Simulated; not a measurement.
# CaBe2Ge2, r2SCAN: a self-consistent calculation at fixed positions

Program: an electronic-structure code (development build), plane waves with its own PAW datasets. The cell is a known structure type with other elements put in, then strained and with its atoms displaced. It was generated, and needn't be a real material.

## Input

Lengths are in Å, energies in eV and positions fractional. Keys for the starting density, mixing and convergence are left out.

```yaml
crystal:
  lattice:
    - [3.776061, 0.010194, -0.040761]
    - [-1.879202, 3.388084, 0.10202]
    - [-0.070051, 0.162011, 6.721334]
  atoms:
    - { symbol: Ca, position: [0.982691, 0.022024, 0.021426] }
    - { symbol: Be, position: [0.315404, 0.650615, 0.618194] }
    - { symbol: Be, position: [0.731668, 0.340275, 0.372772] }
    - { symbol: Ge, position: [0.294803, 0.68619, 0.274116] }
    - { symbol: Ge, position: [0.649552, 0.333969, 0.730457] }
kpoints:
  mp_grid: { grid: [5, 5, 3], shift: [0.0, 0.5, 0.0] }
magnetization:
  spin_polarized: false
scf:
  occupations: { method: gaussian, width: 0.1207 }
  lower_state_search: "off"
hamiltonian:
  pseudopotentials: { kind: paw }
  xc: r2scan
basis:
  ecutwfc: 500
```

## Result

- Free energy: -10613.7931 eV per cell, -2122.7586 eV per atom (its zero depends on the PAW datasets)
- Energy extrapolated to zero smearing: -10613.7811 eV per cell
- Valence electrons: 42
- k-points at the start of the run: 38
- Spin: not polarised

Electrons near each atom are the smooth valence density's integral over a sphere (radii in Å: Ca 1.40, Be 1.31, Ge 1.40). The spheres may overlap, only waves up to 11 Å⁻¹ are summed, and the values aren't ionic charges.

| Atom | Electrons |
|---|---|
| Ca 1 | 8.60 |
| Be 2 | 1.89 |
| Be 3 | 2.07 |
| Ge 4 | 13.34 |
| Ge 5 | 13.13 |

Long-wave Fourier components of the smooth valence density, as its integral over the cell times exp(-iG·r), in electrons:

| h k l | d, Å | Re | Im |
|---|---|---|---|
| 0 0 1 | 6.714 | 2.77 | -1.19 |
| 0 1 0 | 3.390 | -4.00 | -0.28 |
| 0 0 2 | 3.357 | -13.9 | -1.06 |
| 1 0 0 | 3.307 | -3.18 | -0.87 |
| 1 -1 0 | 3.290 | -7.13 | -1.24 |
| 0 1 1 | 3.087 | 24.0 | -3.02 |
| 1 -1 -1 | 3.005 | -7.04 | -1.64 |
| 1 0 1 | 2.972 | -9.40 | -2.84 |
| 0 1 -1 | 2.969 | -9.34 | 0.75 |
| 1 0 -1 | 2.961 | 22.7 | 4.90 |
| 1 -1 1 | 2.906 | 21.5 | 4.40 |
| 0 1 2 | 2.445 | 7.94 | -2.10 |
| 1 -1 -2 | 2.401 | 16.5 | 5.89 |
| 1 0 2 | 2.362 | 14.9 | 0.95 |

This state isn't known to be the ground state.
